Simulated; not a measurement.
# KMgF3, LDA: a self-consistent calculation at fixed positions

Program: an electronic-structure code (development build), plane waves with its own PAW datasets. The cell is strained, with displaced atoms. It was generated, and needn't be a real material.

## Input

Lengths are in Å, energies in eV and positions fractional. Keys for the starting density, mixing and convergence are left out.

```yaml
crystal:
  lattice:
    - [3.828511, -0.04077, -0.109292]
    - [-0.04077, 3.88995, 0.021935]
    - [-0.109292, 0.021935, 3.810713]
  atoms:
    - { symbol: K, position: [0.526, 0.486753, 0.517644] }
    - { symbol: Mg, position: [0.951927, 0.987483, 0.996625] }
    - { symbol: F, position: [0.514286, 0.040308, 0.995415] }
    - { symbol: F, position: [0.030501, 0.486578, 0.991406] }
    - { symbol: F, position: [0.001242, 0.959604, 0.482293] }
kpoints:
  mp_grid: { grid: [5, 5, 5], shift: [0.5, 0.5, 0.0] }
magnetization:
  spin_polarized: false
scf:
  occupations: { method: fermi_dirac }
  lower_state_search: "off"
hamiltonian:
  pseudopotentials: { kind: paw }
  xc: lda
basis:
  ecutwfc: 420
```

## Result

- Free energy: -5786.9854 eV per cell, -1157.3971 eV per atom (its zero depends on the PAW datasets)
- Energy extrapolated to zero smearing: -5786.9854 eV per cell
- Valence electrons: 40
- k-points at the start of the run: 63
- Spin: not polarised

Electrons near each atom are the smooth valence density's integral over a sphere (radii in Å: K 1.40, Mg 1.40, F 0.96). The spheres may overlap, only waves up to 11 Å⁻¹ are summed, and the values aren't ionic charges.

| Atom | Electrons |
|---|---|
| K 1 | 7.93 |
| Mg 2 | 10.92 |
| F 3 | 6.80 |
| F 4 | 6.75 |
| F 5 | 6.77 |

Long-wave Fourier components of the smooth valence density, as its integral over the cell times exp(-iG·r), in electrons:

| h k l | d, Å | Re | Im |
|---|---|---|---|
| 0 1 0 | 3.889 | 7.43 | -0.42 |
| 1 0 0 | 3.823 | 7.43 | 2.66 |
| 0 0 1 | 3.806 | 7.85 | 0.66 |
| 1 0 -1 | 2.778 | 5.89 | 1.66 |
| 1 -1 0 | 2.755 | 5.98 | -0.38 |
| 0 1 1 | 2.735 | 6.44 | -3.23 |
| 0 1 -1 | 2.706 | 5.91 | -1.08 |
| 1 1 0 | 2.699 | 5.81 | 5.76 |
| 1 0 1 | 2.623 | 5.47 | 0.04 |
| 1 -1 -1 | 2.285 | -10.7 | 4.32 |
| 1 1 -1 | 2.236 | -10.8 | 3.85 |
| 1 -1 1 | 2.182 | -10.2 | 3.47 |
| 1 1 1 | 2.168 | -10.3 | 3.09 |
| 0 2 0 | 1.945 | 18.9 | 2.00 |

This state isn't known to be the ground state.
